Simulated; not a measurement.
# SnVFe2, PBE with spin-orbit coupling: a self-consistent calculation at fixed positions

Program: an electronic-structure code (development build), plane waves with its own PAW datasets. The cell is strained, with displaced atoms. It was generated, and needn't be a real material.

## Input

Lengths are in Å, energies in eV and positions fractional. Keys for the starting density, mixing and convergence are left out.

```yaml
crystal:
  lattice:
    - [0.000267, 2.962997, 2.962399]
    - [2.961887, 0.000451, 2.962215]
    - [2.961573, 2.9625, 0.000765]
  atoms:
    - { symbol: Sn, position: [0.971099, 0.999713, 0.990668] }
    - { symbol: V, position: [0.487561, 0.569404, 0.487944], spin: 2, spin_axis: [0.707, 0.70722, 0.00018] }
    - { symbol: Fe, position: [0.24013, 0.259577, 0.247741], spin: 4, spin_axis: [0.707, 0.70722, 0.00018] }
    - { symbol: Fe, position: [0.733428, 0.758843, 0.75943], spin: 4, spin_axis: [0.707, 0.70722, 0.00018] }
kpoints:
  mp_grid: { grid: [5, 5, 5], shift: [0.0, 0.0, 0.0] }
magnetization:
  noncollinear: true
  spin_orbit: true
scf:
  occupations: { method: fermi_dirac, width: 0.1088 }
hamiltonian:
  pseudopotentials: { kind: paw_fr }
  xc: pbe
basis:
  ecutwfc: 420
```

## Result

- Free energy: -17899.9126 eV per cell, -4474.9781 eV per atom (its zero depends on the PAW datasets)
- Energy extrapolated to zero smearing: -17899.8398 eV per cell
- Valence electrons: 59
- k-points at the start of the run: 125
- Spin: spinor wavefunctions
- Total spin moment of the cell: about (0.7, 0.7, 0.0) μB

Electrons near each atom are the smooth valence density's integral over a sphere (radii in Å: Sn 1.40, V 1.40, Fe 1.40). The spheres may overlap, only waves up to 11 Å⁻¹ are summed, and the values aren't ionic charges. The spin moments are the program's own, under a smooth weight round each atom that overlaps its neighbours', so an atom can show some of a neighbour's spin and they needn't add up to the total.

| Atom | Electrons | Spin moment (x, y, z), μB |
|---|---|---|
| Sn 1 | 12.86 | -0.01, -0.01, 0.00 |
| V 2 | 12.52 | -0.10, -0.10, 0.00 |
| Fe 3 | 16.15 | 0.41, 0.41, 0.00 |
| Fe 4 | 16.15 | 0.42, 0.42, 0.00 |

Long-wave Fourier components of the smooth valence density, as the integral over the cell of the density times exp(-iG·r), in electrons:

| h k l | d, Å | Re | Im |
|---|---|---|---|
| 1 1 1 | 3.421 | -0.28 | 4.74 |
| 1 0 0 | 3.420 | -0.69 | 0.89 |
| 0 1 0 | 3.420 | 0.76 | 3.90 |
| 0 0 1 | 3.420 | 0.88 | -0.18 |
| 1 0 1 | 2.962 | -6.79 | 1.84 |
| 1 1 0 | 2.962 | -7.16 | -2.04 |
| 0 1 1 | 2.962 | -6.97 | -0.62 |
| 2 1 1 | 2.095 | 28.3 | 2.56 |
| 1 -1 0 | 2.095 | 28.0 | 6.38 |
| 1 2 1 | 2.095 | 27.3 | -3.54 |
| 1 1 2 | 2.095 | 28.6 | 0.06 |
| 0 1 -1 | 2.094 | 28.2 | -3.84 |
| 1 0 -1 | 2.094 | 28.8 | 2.54 |
| 2 1 2 | 1.787 | -0.49 | 2.67 |

This state isn't known to be the ground state.
